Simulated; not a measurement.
# V2O8Tm2, r2SCAN: a self-consistent calculation at fixed positions

Program: an electronic-structure code (development build), plane waves with its own PAW datasets. The cell is disordered. It was generated, and needn't be a real material.

## Input

Lengths are in Å, energies in eV and positions fractional. Keys for the starting density, mixing and convergence are left out.

```yaml
crystal:
  lattice:
    - [5.088399, -0.851538, -0.677146]
    - [-0.719423, 5.78588, -0.625056]
    - [-0.183685, -0.713241, 5.740891]
  atoms:
    - { symbol: V, position: [0.289288, 0.514625, 0.773189] }
    - { symbol: V, position: [0.083658, 0.021873, 0.182591] }
    - { symbol: O, position: [0.333856, 0.817577, 0.374093] }
    - { symbol: O, position: [0.633698, 0.772137, 0.098856] }
    - { symbol: O, position: [0.473404, 0.947036, 0.683307] }
    - { symbol: O, position: [0.579414, 0.035669, 0.274305] }
    - { symbol: O, position: [0.19732, 0.88519, 0.81918] }
    - { symbol: O, position: [0.117815, 0.095633, 0.597033] }
    - { symbol: O, position: [0.222767, 0.445301, 0.353645] }
    - { symbol: O, position: [0.805725, 0.262264, 0.527804] }
    - { symbol: Tm, position: [0.750964, 0.681619, 0.508674] }
    - { symbol: Tm, position: [0.775173, 0.347045, 0.976251] }
kpoints:
  mp_grid: { grid: [4, 4, 3], shift: [0.5, 0.0, 0.0] }
magnetization:
  spin_polarized: false
scf:
  occupations: { method: fermi_dirac }
  lower_state_search: standard
hamiltonian:
  pseudopotentials: { kind: paw }
  xc: r2scan
basis:
  ecutwfc: 500
```

## Result

- Free energy: -36208.6793 eV per cell, -3017.3899 eV per atom (its zero depends on the PAW datasets)
- Energy extrapolated to zero smearing: -36208.2157 eV per cell
- Valence electrons: 120
- k-points at the start of the run: 24
- Spin: not polarised

Electrons near each atom are the smooth valence density's integral over a sphere (radii in Å: V 1.40, O 0.95, Tm 1.40). The spheres may overlap, only waves up to 11 Å⁻¹ are summed, and the values aren't ionic charges.

| Atom | Electrons |
|---|---|
| V 1 | 11.67 |
| V 2 | 11.61 |
| O 3 | 5.39 |
| O 4 | 5.51 |
| O 5 | 5.44 |
| O 6 | 5.39 |
| O 7 | 5.48 |
| O 8 | 5.45 |
| O 9 | 5.48 |
| O 10 | 5.45 |
| Tm 11 | 20.72 |
| Tm 12 | 20.78 |

Long-wave Fourier components of the smooth valence density, as its integral over the cell times exp(-iG·r), in electrons:

| h k l | d, Å | Re | Im |
|---|---|---|---|
| 0 0 1 | 5.513 | -7.60 | 2.22 |
| 0 1 0 | 5.435 | -3.28 | 5.37 |
| 1 0 0 | 4.899 | 2.03 | 14.9 |
| 0 1 -1 | 4.540 | -3.26 | -8.25 |
| 1 -1 0 | 4.374 | -1.60 | -1.93 |
| 1 0 -1 | 4.123 | -2.03 | 4.30 |
| 1 -1 1 | 3.478 | -18.6 | -9.97 |
| 0 1 1 | 3.430 | -1.16 | -31.6 |
| 1 -1 -1 | 3.377 | -19.6 | 2.68 |
| 1 0 1 | 3.327 | 6.82 | -0.91 |
| 1 1 -1 | 3.200 | 26.7 | -6.90 |
| 1 1 0 | 3.182 | 4.90 | -25.2 |
| 0 1 -2 | 2.784 | -19.6 | 12.1 |
| 1 -2 0 | 2.767 | 0.50 | -30.9 |

This state isn't known to be the ground state.
